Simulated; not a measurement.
# Ce2Ag2O2S2, r2SCAN: a self-consistent calculation at fixed positions

Program: an electronic-structure code (development build), plane waves with its own PAW datasets. The cell is disordered. It was generated, and needn't be a real material.

## Input

Lengths are in Å, energies in eV and positions fractional. Keys for the starting density, mixing and convergence are left out.

```yaml
crystal:
  lattice:
    - [5.003527, -0.537908, -1.051136]
    - [-0.326051, 5.226147, -0.36493]
    - [1.424061, 0.664359, 5.829521]
  atoms:
    - { symbol: Ce, position: [0.153109, 0.513954, 0.068136] }
    - { symbol: Ce, position: [0.375685, 0.978167, 0.596622] }
    - { symbol: Ag, position: [0.594929, 0.159935, 0.117942] }
    - { symbol: Ag, position: [0.714936, 0.546319, 0.71494] }
    - { symbol: O, position: [0.895847, 0.053027, 0.454408] }
    - { symbol: O, position: [0.094556, 0.976439, 0.219011] }
    - { symbol: S, position: [0.892149, 0.104601, 0.789992] }
    - { symbol: S, position: [0.141415, 0.443775, 0.548055] }
kpoints:
  mp_grid: { grid: [4, 4, 3], shift: [0.5, 0.0, 0.5] }
magnetization:
  spin_polarized: false
scf:
  occupations: { method: fermi_dirac, width: 0.0127 }
  lower_state_search: standard
hamiltonian:
  pseudopotentials: { kind: paw }
  xc: r2scan
basis:
  ecutwfc: 500
```

## Result

- Free energy: -31335.0863 eV per cell, -3916.8858 eV per atom (its zero depends on the PAW datasets)
- Energy extrapolated to zero smearing: -31335.0831 eV per cell
- Valence electrons: 86
- k-points at the start of the run: 24
- Spin: not polarised

Electrons near each atom are the smooth valence density's integral over a sphere (radii in Å: Ce 1.40, Ag 1.40, O 0.95, S 1.32). The spheres may overlap, only waves up to 11 Å⁻¹ are summed, and the values aren't ionic charges.

| Atom | Electrons |
|---|---|
| Ce 1 | 9.18 |
| Ce 2 | 9.24 |
| Ag 3 | 18.05 |
| Ag 4 | 18.07 |
| O 5 | 5.48 |
| O 6 | 5.46 |
| S 7 | 5.46 |
| S 8 | 5.43 |

Long-wave Fourier components of the smooth valence density, as its integral over the cell times exp(-iG·r), in electrons:

| h k l | d, Å | Re | Im |
|---|---|---|---|
| 0 0 1 | 6.033 | 1.87 | 5.61 |
| 0 1 0 | 5.187 | 2.92 | -12.6 |
| 1 0 0 | 5.081 | -2.99 | 12.1 |
| 0 1 1 | 3.995 | -12.0 | -25.5 |
| 1 -1 0 | 3.939 | -9.41 | -9.87 |
| 1 0 1 | 3.935 | -17.1 | 0.94 |
| 0 1 -1 | 3.874 | 8.32 | 9.24 |
| 1 0 -1 | 3.839 | 5.57 | 2.74 |
| 1 1 0 | 3.383 | 2.67 | 1.67 |
| 1 -1 -1 | 3.305 | -16.2 | -11.6 |
| 1 -1 1 | 3.292 | -5.29 | 8.46 |
| 0 0 2 | 3.017 | -6.20 | -25.2 |
| 1 1 1 | 2.999 | 22.9 | 10.5 |
| 1 1 -1 | 2.905 | -21.8 | 19.9 |

This state isn't known to be the ground state.
